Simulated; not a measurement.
# KScS2, CAM-B3LYP: a self-consistent calculation at fixed positions

Program: an electronic-structure code (development build), plane waves with its own PAW datasets. The cell matches entry 2020007 of the Crystallography Open Database, at 1.011 times its volume per atom.

## Input

Lengths are in Å, energies in eV and positions fractional. Keys for the starting density, mixing and convergence are left out.

```yaml
crystal:
  lattice:
    - [3.825048, 0.0, 0.0]
    - [-1.912524, 3.312592, 0.0]
    - [0.0, -2.208392, 7.267119]
  atoms:
    - { symbol: K, position: [0.0, 0.0, 0.0] }
    - { symbol: Sc, position: [0.5, 0.0, 0.5] }
    - { symbol: S, position: [0.23113, 0.46226, 0.69339] }
    - { symbol: S, position: [0.76887, 0.53774, 0.30661] }
kpoints:
  mp_grid: { grid: [3, 3, 2], shift: [0, 0, 0] }
magnetization:
  spin_polarized: false
scf:
  occupations: { method: fermi_dirac }
hamiltonian:
  pseudopotentials: { kind: paw }
  xc: cam_b3lyp
basis:
  ecutwfc: 420
```

## Result

The hybrid ran on the mesh above. Its free energy and density were then corrected to a 6×6×3 mesh, by adding the change that a BLYP run showed between the two meshes.

- Free energy: -5507.7453 eV per cell, -1376.9363 eV per atom (its zero depends on the PAW datasets)
- Valence electrons: 32
- k-points at the start of the run: 8
- Spin: not polarised

Electrons near each atom are the smooth valence density's integral over a sphere (radii in Å: K 1.40, Sc 1.40, S 1.32). The spheres may overlap, only waves up to 11 Å⁻¹ are summed, and the values aren't ionic charges.

| Atom | Electrons |
|---|---|
| K 1 | 7.86 |
| Sc 2 | 9.39 |
| S 3 | 5.46 |
| S 4 | 5.46 |

Long-wave Fourier components of the smooth valence density, as its integral over the cell times exp(-iG·r), in electrons:

| h k l | d, Å | Re | Im |
|---|---|---|---|
| 0 0 1 | 7.267 | -5.51 | 0.00 |
| 0 0 2 | 3.634 | 7.52 | 0.00 |
| 1 0 0 | 3.275 | -0.42 | 0.00 |
| 1 -1 0 | 3.275 | -0.42 | 0.00 |
| 0 1 -1 | 3.275 | -0.42 | 0.00 |
| 1 0 -1 | 3.170 | 5.97 | 0.00 |
| 1 -1 1 | 3.170 | 5.97 | 0.00 |
| 0 1 0 | 3.170 | 5.97 | 0.00 |
| 0 1 -2 | 2.831 | 15.0 | 0.00 |
| 1 0 1 | 2.831 | 15.0 | 0.00 |
| 1 -1 -1 | 2.831 | 15.0 | 0.00 |
| 1 0 -2 | 2.638 | 1.25 | 0.00 |
| 1 -1 2 | 2.638 | 1.25 | 0.00 |
| 0 1 1 | 2.638 | 1.25 | 0.00 |

This state isn't known to be the ground state.
